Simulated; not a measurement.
# Ce2Cd2Cs2Se6, PBE: a self-consistent calculation at fixed positions

Program: an electronic-structure code (development build), plane waves with its own PAW datasets. The cell is a slab in vacuum. It was generated, and needn't be a real material.

## Input

Lengths are in Å, energies in eV and positions fractional. Keys for the starting density, mixing and convergence are left out.

```yaml
crystal:
  lattice:
    - [12.16619, 0.0, 0.0]
    - [-0.578424, -8.224658, 0.0]
    - [0.0, 0.0, 12.860029]
  atoms:
    - { symbol: Ce, position: [0.893766, 0.125901, 0.27786] }
    - { symbol: Ce, position: [0.464189, 0.063115, 0.104428] }
    - { symbol: Cd, position: [0.746998, 0.094601, 0.032893] }
    - { symbol: Cd, position: [0.149038, 0.993265, 0.209362] }
    - { symbol: Cs, position: [0.709737, 0.557761, 0.09999] }
    - { symbol: Cs, position: [0.187536, 0.494838, 0.125259] }
    - { symbol: Se, position: [0.687828, 0.997065, 0.226633] }
    - { symbol: Se, position: [0.104326, 0.296988, 0.300904] }
    - { symbol: Se, position: [0.952301, 0.256245, 0.061532] }
    - { symbol: Se, position: [0.355441, 0.869196, 0.284694] }
    - { symbol: Se, position: [0.979728, 0.882486, 0.160227] }
    - { symbol: Se, position: [0.441555, 0.369863, 0.227877] }
kpoints:
  mp_grid: { grid: [2, 3, 1], shift: [0.0, 0.5, 0.0] }
magnetization:
  spin_polarized: false
scf:
  occupations: { method: fermi_dirac, width: 0.0848 }
  lower_state_search: "off"
hamiltonian:
  pseudopotentials: { kind: paw }
  xc: pbe
basis:
  ecutwfc: 420
```

## Result

- Free energy: -73821.7968 eV per cell, -6151.8164 eV per atom (its zero depends on the PAW datasets)
- Energy extrapolated to zero smearing: -73821.6006 eV per cell
- Valence electrons: 178
- k-points at the start of the run: 4
- Spin: not polarised

Electrons near each atom are the smooth valence density's integral over a sphere (radii in Å: Ce 1.40, Cd 1.40, Cs 1.40, Se 1.40). The spheres may overlap, only waves up to 11 Å⁻¹ are summed, and the values aren't ionic charges.

| Atom | Electrons |
|---|---|
| Ce 1 | 9.34 |
| Ce 2 | 9.22 |
| Cd 3 | 18.66 |
| Cd 4 | 18.77 |
| Cs 5 | 6.66 |
| Cs 6 | 6.72 |
| Se 7 | 15.00 |
| Se 8 | 14.97 |
| Se 9 | 14.86 |
| Se 10 | 14.77 |
| Se 11 | 15.16 |
| Se 12 | 14.80 |

Long-wave Fourier components of the smooth valence density, as its integral over the cell times exp(-iG·r), in electrons:

| h k l | d, Å | Re | Im |
|---|---|---|---|
| 0 0 1 | 12.860 | 62.3 | -132 |
| 1 0 0 | 12.136 | 22.8 | 1.93 |
| 1 0 1 | 8.826 | -4.57 | 11.1 |
| 1 0 -1 | 8.826 | 26.6 | 39.3 |
| 0 1 0 | 8.225 | 57.5 | -37.9 |
| 1 -1 0 | 7.042 | 0.15 | 30.4 |
| 0 1 1 | 6.929 | 0.72 | -61.0 |
| 0 1 -1 | 6.929 | 39.8 | 25.7 |
| 1 1 0 | 6.597 | 21.1 | 2.37 |
| 0 0 2 | 6.430 | -52.9 | -52.2 |
| 1 -1 1 | 6.176 | 4.66 | -0.97 |
| 1 -1 -1 | 6.176 | -20.3 | 21.9 |
| 2 0 0 | 6.068 | 3.82 | -1.63 |
| 1 1 1 | 5.870 | 11.9 | 0.39 |

This state isn't known to be the ground state.
